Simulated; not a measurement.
# Co2Pd4O6, PBE: a self-consistent calculation at fixed positions

Program: an electronic-structure code (development build), plane waves with its own PAW datasets. The cell is a known structure type with other elements put in, then strained and with its atoms displaced. It was generated, and needn't be a real material.

## Input

Lengths are in Å, energies in eV and positions fractional. Keys for the starting density, mixing and convergence are left out.

```yaml
crystal:
  lattice:
    - [9.584748, -0.02312, -0.07176]
    - [-0.009781, 4.063374, -0.029287]
    - [-0.024392, -0.023532, 3.211707]
  atoms:
    - { symbol: Co, position: [0.244033, 0.239293, 0.333604] }
    - { symbol: Co, position: [0.748504, 0.759695, 0.654499] }
    - { symbol: Pd, position: [0.081783, 0.745661, 0.81658] }
    - { symbol: Pd, position: [0.41595, 0.747416, 0.796173] }
    - { symbol: Pd, position: [0.579366, 0.249133, 0.21089] }
    - { symbol: Pd, position: [0.918065, 0.256534, 0.20337] }
    - { symbol: O, position: [0.249535, 0.765568, 0.441142] }
    - { symbol: O, position: [0.746626, 0.250233, 0.572794] }
    - { symbol: O, position: [0.090837, 0.246598, 0.855897] }
    - { symbol: O, position: [0.408442, 0.249739, 0.865742] }
    - { symbol: O, position: [0.589816, 0.747716, 0.125369] }
    - { symbol: O, position: [0.907623, 0.757292, 0.146202] }
kpoints:
  mp_grid: { grid: [2, 5, 6], shift: [0.5, 0.0, 0.5] }
magnetization:
  spin_polarized: false
scf:
  occupations: { method: fermi_dirac }
  lower_state_search: "off"
hamiltonian:
  pseudopotentials: { kind: paw }
  xc: pbe
basis:
  ecutwfc: 420
```

## Result

- Free energy: -41533.9505 eV per cell, -3461.1625 eV per atom (its zero depends on the PAW datasets)
- Energy extrapolated to zero smearing: -41533.7939 eV per cell
- Valence electrons: 142
- k-points at the start of the run: 30
- Spin: not polarised

Electrons near each atom are the smooth valence density's integral over a sphere (radii in Å: Co 1.39, Pd 1.40, O 0.95). The spheres may overlap, only waves up to 11 Å⁻¹ are summed, and the values aren't ionic charges.

| Atom | Electrons |
|---|---|
| Co 1 | 16.57 |
| Co 2 | 16.53 |
| Pd 3 | 17.70 |
| Pd 4 | 17.81 |
| Pd 5 | 17.76 |
| Pd 6 | 17.65 |
| O 7 | 5.68 |
| O 8 | 5.67 |
| O 9 | 5.68 |
| O 10 | 5.68 |
| O 11 | 5.68 |
| O 12 | 5.67 |

Long-wave Fourier components of the smooth valence density, as its integral over the cell times exp(-iG·r), in electrons:

| h k l | d, Å | Re | Im |
|---|---|---|---|
| 1 0 0 | 9.584 | 0.30 | -0.42 |
| 2 0 0 | 4.792 | -0.64 | -1.08 |
| 0 1 0 | 4.063 | 1.48 | -0.02 |
| 1 -1 0 | 3.748 | 1.60 | -0.13 |
| 1 1 0 | 3.734 | -2.25 | -0.88 |
| 0 0 1 | 3.211 | 4.57 | -0.69 |
| 3 0 0 | 3.195 | -1.06 | -0.10 |
| 2 -1 0 | 3.107 | -1.58 | 0.31 |
| 2 1 0 | 3.091 | -3.33 | -0.87 |
| 1 0 -1 | 3.059 | -3.14 | -0.73 |
| 1 0 1 | 3.031 | 5.12 | -2.41 |
| 2 0 -1 | 2.687 | 31.1 | 0.64 |
| 2 0 1 | 2.649 | 29.8 | -0.59 |
| 0 1 -1 | 2.537 | 41.1 | 1.20 |

This state isn't known to be the ground state.
